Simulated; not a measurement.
# Sc2Au2Si2, r2SCAN: a self-consistent calculation at fixed positions

Program: an electronic-structure code (development build), plane waves with its own PAW datasets. The cell is a slab in vacuum. It was generated, and needn't be a real material.

## Input

Lengths are in Å, energies in eV and positions fractional. Keys for the starting density, mixing and convergence are left out.

```yaml
crystal:
  lattice:
    - [6.812748, 0.0, 0.0]
    - [-0.030659, -4.242617, 0.0]
    - [0.0, 0.0, 19.52523425]
  atoms:
    - { symbol: Sc, position: [0.5185, 0.370785, 0.56466592] }
    - { symbol: Au, position: [0.228558, 0.428429, 0.43884969] }
    - { symbol: Au, position: [0.783387, 0.438144, 0.43533409] }
    - { symbol: Sc, position: [0.02498, 0.426099, 0.55777351] }
    - { symbol: Si, position: [0.286843, 0.927999, 0.49631793] }
    - { symbol: Si, position: [0.719369, 0.896801, 0.50022103] }
kpoints:
  mp_grid: { grid: [3, 4, 1], shift: [0.5, 0.5, 0.0] }
magnetization:
  spin_polarized: false
scf:
  occupations: { method: fermi_dirac }
  lower_state_search: "off"
hamiltonian:
  pseudopotentials: { kind: paw }
  xc: r2scan
efield:
  axis: 3
  dipole_correction: true
  amplitude: -0.114
basis:
  ecutwfc: 500
```

## Result

- Free energy: -31883.6576 eV per cell, -5313.9429 eV per atom (its zero depends on the PAW datasets)
- Energy extrapolated to zero smearing: -31883.5588 eV per cell
- Valence electrons: 68
- k-points at the start of the run: 6
- Spin: not polarised

Electrons near each atom are the smooth valence density's integral over a sphere (radii in Å: Sc 1.40, Au 1.40, Si 1.40). The spheres may overlap, only waves up to 11 Å⁻¹ are summed, and the values aren't ionic charges.

| Atom | Electrons |
|---|---|
| Sc 1 | 9.36 |
| Au 2 | 17.92 |
| Au 3 | 17.86 |
| Sc 4 | 9.32 |
| Si 5 | 3.31 |
| Si 6 | 3.27 |

Long-wave Fourier components of the smooth valence density, as its integral over the cell times exp(-iG·r), in electrons:

| h k l | d, Å | Re | Im |
|---|---|---|---|
| 0 0 1 | 19.525 | -62.4 | -6.46 |
| 0 0 2 | 9.763 | 47.3 | 11.7 |
| 1 0 0 | 6.813 | 4.54 | -0.59 |
| 0 0 3 | 6.508 | -26.8 | -14.5 |
| 1 0 1 | 6.432 | -3.90 | -1.95 |
| 1 0 -1 | 6.432 | -4.48 | 3.33 |
| 1 0 2 | 5.587 | 2.80 | 3.66 |
| 1 0 -2 | 5.587 | 3.62 | -5.55 |
| 0 0 4 | 4.881 | 5.55 | 14.3 |
| 1 0 3 | 4.706 | -1.57 | -4.21 |
| 1 0 -3 | 4.706 | -2.13 | 6.67 |
| 0 1 0 | 4.243 | -35.5 | -18.9 |
| 0 1 1 | 4.146 | 31.2 | 22.8 |
| 0 1 -1 | 4.146 | 33.5 | 11.5 |

This state isn't known to be the ground state.
